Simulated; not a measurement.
# P2Cs2Mn2, PBE: a self-consistent calculation at fixed positions

Program: an electronic-structure code (development build), plane waves with its own PAW datasets. The cell is strained, with displaced atoms. It was generated, and needn't be a real material.

## Input

Lengths are in Å, energies in eV and positions fractional. Keys for the starting density, mixing and convergence are left out.

```yaml
crystal:
  lattice:
    - [4.390147, -0.160742, 0.079582]
    - [-0.160742, 4.364589, -0.063233]
    - [0.162455, -0.12908, 8.592691]
  atoms:
    - { symbol: P, position: [0.979676, 0.524452, 0.123463] }
    - { symbol: P, position: [0.529561, 0.036416, 0.831599] }
    - { symbol: Cs, position: [0.027086, 0.578765, 0.676678] }
    - { symbol: Cs, position: [0.504949, 0.998546, 0.315347] }
    - { symbol: Mn, position: [0.993426, 0.980747, 0.991816] }
    - { symbol: Mn, position: [0.566946, 0.49928, 0.018871] }
kpoints:
  mp_grid: { grid: [4, 4, 2], shift: [0.5, 0.5, 0.0] }
magnetization:
  spin_polarized: false
scf:
  occupations: { method: fermi_dirac }
  lower_state_search: "off"
hamiltonian:
  pseudopotentials: { kind: paw }
  xc: pbe
basis:
  ecutwfc: 420
```

## Result

- Free energy: -20649.5027 eV per cell, -3441.5838 eV per atom (its zero depends on the PAW datasets)
- Energy extrapolated to zero smearing: -20649.3564 eV per cell
- Valence electrons: 58
- k-points at the start of the run: 16
- Spin: not polarised

Electrons near each atom are the smooth valence density's integral over a sphere (radii in Å: P 1.39, Cs 1.40, Mn 1.40). The spheres may overlap, only waves up to 11 Å⁻¹ are summed, and the values aren't ionic charges.

| Atom | Electrons |
|---|---|
| P 1 | 4.88 |
| P 2 | 4.36 |
| Cs 3 | 6.73 |
| Cs 4 | 6.72 |
| Mn 5 | 14.38 |
| Mn 6 | 14.58 |

Long-wave Fourier components of the smooth valence density, as the integral over the cell of the density times exp(-iG·r), in electrons:

| h k l | d, Å | Re | Im |
|---|---|---|---|
| 0 0 1 | 8.586 | 27.4 | -0.31 |
| 1 0 0 | 4.379 | 1.02 | 5.95 |
| 0 1 0 | 4.354 | 0.48 | 3.72 |
| 0 0 2 | 4.293 | 16.0 | -2.49 |
| 1 0 1 | 3.958 | 2.78 | 12.0 |
| 0 1 -1 | 3.927 | 0.42 | 1.79 |
| 1 0 -1 | 3.846 | 0.41 | 0.54 |
| 0 1 1 | 3.841 | -1.80 | -0.87 |
| 1 -1 0 | 3.206 | 9.92 | -7.04 |
| 1 0 2 | 3.121 | 2.90 | -0.29 |
| 0 1 -2 | 3.100 | -3.01 | -11.0 |
| 1 -1 1 | 3.050 | 20.6 | -6.01 |
| 0 1 2 | 3.016 | 0.37 | 11.7 |
| 1 0 -2 | 3.013 | 1.86 | 9.27 |

This state isn't known to be the ground state. Spin polarisation was switched off, and a magnetic state may lie much lower.
